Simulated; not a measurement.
# Si8Li4Ca4, r2SCAN: a self-consistent calculation at fixed positions

Program: an electronic-structure code (development build), plane waves with its own PAW datasets. The cell matches entry 7222878 of the Crystallography Open Database, at 1.016 times its volume per atom.

## Input

Lengths are in Å, energies in eV and positions fractional. Keys for the starting density, mixing and convergence are left out.

```yaml
crystal:
  lattice:
    - [8.022718, 0.0, 0.0]
    - [0.0, 3.820342, 0.0]
    - [0.0, 0.0, 10.747225]
  atoms:
    - { symbol: Si, position: [0.23, 0.25, 0.431] }
    - { symbol: Si, position: [0.27, 0.75, 0.931] }
    - { symbol: Si, position: [0.73, 0.25, 0.069] }
    - { symbol: Si, position: [0.77, 0.75, 0.569] }
    - { symbol: Li, position: [0.998, 0.25, 0.613] }
    - { symbol: Li, position: [0.502, 0.75, 0.113] }
    - { symbol: Li, position: [0.498, 0.25, 0.887] }
    - { symbol: Li, position: [0.002, 0.75, 0.387] }
    - { symbol: Si, position: [0.664, 0.25, 0.674] }
    - { symbol: Si, position: [0.836, 0.75, 0.174] }
    - { symbol: Si, position: [0.164, 0.25, 0.826] }
    - { symbol: Si, position: [0.336, 0.75, 0.326] }
    - { symbol: Ca, position: [0.135, 0.25, 0.136] }
    - { symbol: Ca, position: [0.365, 0.75, 0.636] }
    - { symbol: Ca, position: [0.635, 0.25, 0.364] }
    - { symbol: Ca, position: [0.865, 0.75, 0.864] }
kpoints:
  mp_grid: { grid: [3, 5, 2], shift: [0.5, 0.5, 0.0] }
magnetization:
  spin_polarized: false
scf:
  occupations: { method: fermi_dirac, width: 0.1286 }
  lower_state_search: "off"
hamiltonian:
  pseudopotentials: { kind: paw }
  xc: r2scan
basis:
  ecutwfc: 500
```

## Result

- Free energy: -13227.1702 eV per cell, -826.6981 eV per atom (its zero depends on the PAW datasets)
- Energy extrapolated to zero smearing: -13227.0396 eV per cell
- Valence electrons: 84
- k-points at the start of the run: 12
- Spin: not polarised

Electrons near each atom are the smooth valence density's integral over a sphere (radii in Å: Si 1.40, Li 1.40, Ca 1.40). The spheres may overlap, only waves up to 11 Å⁻¹ are summed, and the values aren't ionic charges.

| Atom | Electrons |
|---|---|
| Si 1 | 3.37 |
| Si 2 | 3.37 |
| Si 3 | 3.37 |
| Si 4 | 3.37 |
| Li 5 | 2.77 |
| Li 6 | 2.77 |
| Li 7 | 2.77 |
| Li 8 | 2.77 |
| Si 9 | 3.37 |
| Si 10 | 3.37 |
| Si 11 | 3.37 |
| Si 12 | 3.37 |
| Ca 13 | 8.41 |
| Ca 14 | 8.41 |
| Ca 15 | 8.41 |
| Ca 16 | 8.41 |

Long-wave Fourier components of the smooth valence density, as its integral over the cell times exp(-iG·r), in electrons:

| h k l | d, Å | Re | Im |
|---|---|---|---|
| 1 0 1 | 6.429 | 8.39 | 0.00 |
| 1 0 -1 | 6.429 | 8.39 | 0.00 |
| 0 0 2 | 5.374 | -2.11 | 0.00 |
| 1 0 2 | 4.465 | -8.14 | 0.00 |
| 1 0 -2 | 4.465 | 8.14 | 0.00 |
| 2 0 0 | 4.011 | -6.17 | 0.00 |
| 2 0 1 | 3.758 | -15.1 | 0.00 |
| 2 0 -1 | 3.758 | 15.1 | 0.00 |
| 0 1 1 | 3.600 | -10.4 | 0.00 |
| 0 1 -1 | 3.600 | 10.4 | 0.00 |
| 1 1 1 | 3.284 | -8.82 | 0.00 |
| 1 1 -1 | 3.284 | -8.82 | 0.00 |
| 1 -1 1 | 3.284 | 8.82 | 0.00 |
| 1 -1 -1 | 3.284 | 8.82 | 0.00 |

This state isn't known to be the ground state.
